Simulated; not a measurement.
# Fe2O5Al2, r2SCAN: a self-consistent calculation at fixed positions

Program: an electronic-structure code (development build), plane waves with its own PAW datasets. The cell is a crystal's, with a point defect. It was generated, and needn't be a real material.

## Input

Lengths are in Å, energies in eV and positions fractional. Keys for the starting density, mixing and convergence are left out.

```yaml
crystal:
  lattice:
    - [2.321095, 1.282831, 3.738922]
    - [-2.466134, 1.332347, 3.810552]
    - [-0.029638, -2.83664, 3.853389]
  atoms:
    - { symbol: Fe, position: [0.222463, 0.276988, 0.249837] }
    - { symbol: Fe, position: [0.747854, 0.741742, 0.715341] }
    - { symbol: O, position: [0.761403, 0.691039, 0.263231] }
    - { symbol: O, position: [0.247025, 0.768816, 0.730258] }
    - { symbol: O, position: [0.722013, 0.217358, 0.834067] }
    - { symbol: O, position: [0.787606, 0.197834, 0.277202] }
    - { symbol: O, position: [0.311846, 0.736673, 0.197486] }
    - { symbol: Al, position: [0.967828, 0.025093, 0.010665] }
    - { symbol: Al, position: [0.46039, 0.5161, 0.512822] }
kpoints:
  mp_grid: { grid: [5, 5, 5], shift: [0.5, 0.5, 0.5] }
magnetization:
  spin_polarized: false
scf:
  occupations: { method: gaussian, width: 0.0111 }
  lower_state_search: "off"
hamiltonian:
  pseudopotentials: { kind: paw }
  xc: r2scan
basis:
  ecutwfc: 500
```

## Result

- Free energy: -12887.3219 eV per cell, -1431.9247 eV per atom (its zero depends on the PAW datasets)
- Energy extrapolated to zero smearing: -12887.3217 eV per cell
- Valence electrons: 68
- k-points at the start of the run: 63
- Spin: not polarised

Electrons near each atom are the smooth valence density's integral over a sphere (radii in Å: Fe 1.40, O 0.95, Al 1.40). The spheres may overlap, only waves up to 11 Å⁻¹ are summed, and the values aren't ionic charges.

| Atom | Electrons |
|---|---|
| Fe 1 | 15.44 |
| Fe 2 | 15.38 |
| O 3 | 5.96 |
| O 4 | 5.92 |
| O 5 | 6.01 |
| O 6 | 5.98 |
| O 7 | 5.93 |
| Al 8 | 7.52 |
| Al 9 | 6.38 |

Long-wave Fourier components of the smooth valence density, as its integral over the cell times exp(-iG·r), in electrons:

| h k l | d, Å | Re | Im |
|---|---|---|---|
| 0 0 1 | 3.942 | -0.45 | -5.90 |
| 0 1 0 | 3.936 | -1.85 | 5.27 |
| 1 0 0 | 3.807 | 0.93 | 5.50 |
| 1 1 1 | 3.797 | 2.79 | 5.43 |
| 0 1 1 | 3.405 | -18.0 | -0.58 |
| 1 0 1 | 3.360 | -17.6 | -4.60 |
| 1 1 0 | 3.289 | -8.43 | -1.79 |
| 0 1 -1 | 2.414 | 17.0 | -5.86 |
| 1 -1 0 | 2.392 | 8.45 | 4.92 |
| 1 1 2 | 2.390 | 8.38 | 6.77 |
| 1 0 -1 | 2.369 | 14.0 | 0.38 |
| 1 2 1 | 2.362 | 16.2 | -0.53 |
| 2 1 1 | 2.292 | 15.1 | 4.28 |
| 0 1 2 | 2.055 | 11.2 | -2.55 |

This state isn't known to be the ground state.
